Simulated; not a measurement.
# RhCuH2, PBEsol: a self-consistent calculation at fixed positions

Program: an electronic-structure code (development build), plane waves with its own PAW datasets. The cell is a known structure type with other elements put in, at an estimated volume. It was generated, and needn't be a real material.

## Input

Lengths are in Å, energies in eV and positions fractional. Keys for the starting density, mixing and convergence are left out.

```yaml
crystal:
  lattice:
    - [2.993502, 0.0, 0.0]
    - [-1.496751, 2.59245, 0.0]
    - [0.0, -1.728297, 5.570026]
  atoms:
    - { symbol: Rh, position: [0.5, 0.0, 0.5] }
    - { symbol: Cu, position: [0.0, 0.0, 0.0] }
    - { symbol: H, position: [0.111, 0.222, 0.333] }
    - { symbol: H, position: [0.889, 0.778, 0.667] }
kpoints:
  mp_grid: { grid: [7, 7, 3], shift: [0.0, 0.0, 0.5] }
magnetization:
  spin_polarized: false
scf:
  occupations: { method: fermi_dirac }
  lower_state_search: "off"
hamiltonian:
  pseudopotentials: { kind: paw }
  xc: pbesol
basis:
  ecutwfc: 420
```

## Result

- Free energy: -12957.6742 eV per cell, -3239.4186 eV per atom (its zero depends on the PAW datasets)
- Energy extrapolated to zero smearing: -12957.6380 eV per cell
- Valence electrons: 38
- k-points at the start of the run: 44
- Spin: not polarised

Electrons near each atom are the smooth valence density's integral over a sphere (radii in Å: Rh 1.40, Cu 1.40, H 0.66). The spheres may overlap, only waves up to 11 Å⁻¹ are summed, and the values aren't ionic charges.

| Atom | Electrons |
|---|---|
| Rh 1 | 16.10 |
| Cu 2 | 18.17 |
| H 3 | 0.63 |
| H 4 | 0.63 |

Long-wave Fourier components of the smooth valence density, as its integral over the cell times exp(-iG·r), in electrons:

| h k l | d, Å | Re | Im |
|---|---|---|---|
| 0 0 1 | 5.570 | 1.84 | 0.00 |
| 0 0 2 | 2.785 | 23.3 | 0.00 |
| 0 1 -1 | 2.562 | 5.04 | 0.00 |
| 1 0 0 | 2.562 | 5.04 | 0.00 |
| 1 -1 0 | 2.562 | 5.04 | 0.00 |
| 0 1 0 | 2.476 | 22.2 | 0.00 |
| 1 0 -1 | 2.476 | 22.2 | 0.00 |
| 1 -1 1 | 2.476 | 22.2 | 0.00 |
| 0 1 -2 | 2.203 | 19.1 | 0.00 |
| 1 0 1 | 2.203 | 19.1 | 0.00 |
| 1 -1 -1 | 2.203 | 19.1 | 0.00 |
| 0 1 1 | 2.048 | 3.98 | 0.00 |
| 1 0 -2 | 2.048 | 3.98 | 0.00 |
| 1 -1 2 | 2.048 | 3.98 | 0.00 |

This state isn't known to be the ground state.
